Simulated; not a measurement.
# LuS2Cs, a composed functional: a self-consistent calculation at fixed positions

Program: an electronic-structure code (development build), plane waves with its own PAW datasets. The cell is a known structure type with other elements put in, at an estimated volume, with no exact symmetry. It was generated, and needn't be a real material.

## Input

Lengths are in Å, energies in eV and positions fractional. Keys for the starting density, mixing and convergence are left out.

```yaml
crystal:
  lattice:
    - [2.00220987, 3.5419034, 0.03457295]
    - [-1.98262691, 3.53059675, -0.02314549]
    - [0.10356809, -2.34491503, 7.61195543]
  atoms:
    - { symbol: Lu, position: [0.511263, 0.467108, 0.505671] }
    - { symbol: S, position: [0.171115, 0.257818, 0.701446] }
    - { symbol: S, position: [0.74947, 0.752473, 0.303755] }
    - { symbol: Cs, position: [0.960845, 0.014437, 0.999358] }
kpoints:
  mp_grid: { grid: [5, 5, 3], shift: [0.5, 0.5, 0.0] }
magnetization:
  spin_polarized: false
scf:
  occupations: { method: gaussian, width: 0.1014 }
  lower_state_search: "off"
hamiltonian:
  pseudopotentials: { kind: paw }
  xc: { exchange: r2scan, correlation: pbe }
basis:
  ecutwfc: 500
```

## Result

- Free energy: -22246.9744 eV per cell, -5561.7436 eV per atom (its zero depends on the PAW datasets)
- Energy extrapolated to zero smearing: -22246.9744 eV per cell
- Valence electrons: 46
- k-points at the start of the run: 38
- Spin: not polarised

Electrons near each atom are the smooth valence density's integral over a sphere (radii in Å: Lu 1.40, S 1.32, Cs 1.40). The spheres may overlap, only waves up to 11 Å⁻¹ are summed, and the values aren't ionic charges.

| Atom | Electrons |
|---|---|
| Lu 1 | 22.72 |
| S 2 | 5.46 |
| S 3 | 5.43 |
| Cs 4 | 6.75 |

Long-wave Fourier components of the smooth valence density, as its integral over the cell times exp(-iG·r), in electrons:

| h k l | d, Å | Re | Im |
|---|---|---|---|
| 0 0 1 | 7.613 | -19.2 | 0.89 |
| 0 0 2 | 3.807 | 17.5 | -1.13 |
| 1 1 -1 | 3.493 | -13.8 | -2.42 |
| 1 0 0 | 3.453 | -13.0 | 2.66 |
| 0 1 0 | 3.412 | -14.2 | -4.11 |
| 1 1 0 | 3.381 | 15.5 | 1.67 |
| 0 1 -1 | 3.336 | 15.2 | 4.13 |
| 1 0 -1 | 3.304 | 15.4 | -1.47 |
| 1 0 1 | 3.007 | 24.4 | 0.00 |
| 1 1 -2 | 3.002 | 24.6 | 5.21 |
| 0 1 1 | 2.930 | 24.5 | 2.38 |
| 1 1 1 | 2.800 | -11.4 | -0.74 |
| 0 1 -2 | 2.791 | -10.4 | -4.79 |
| 1 0 -2 | 2.733 | -12.2 | 1.08 |

This state isn't known to be the ground state.
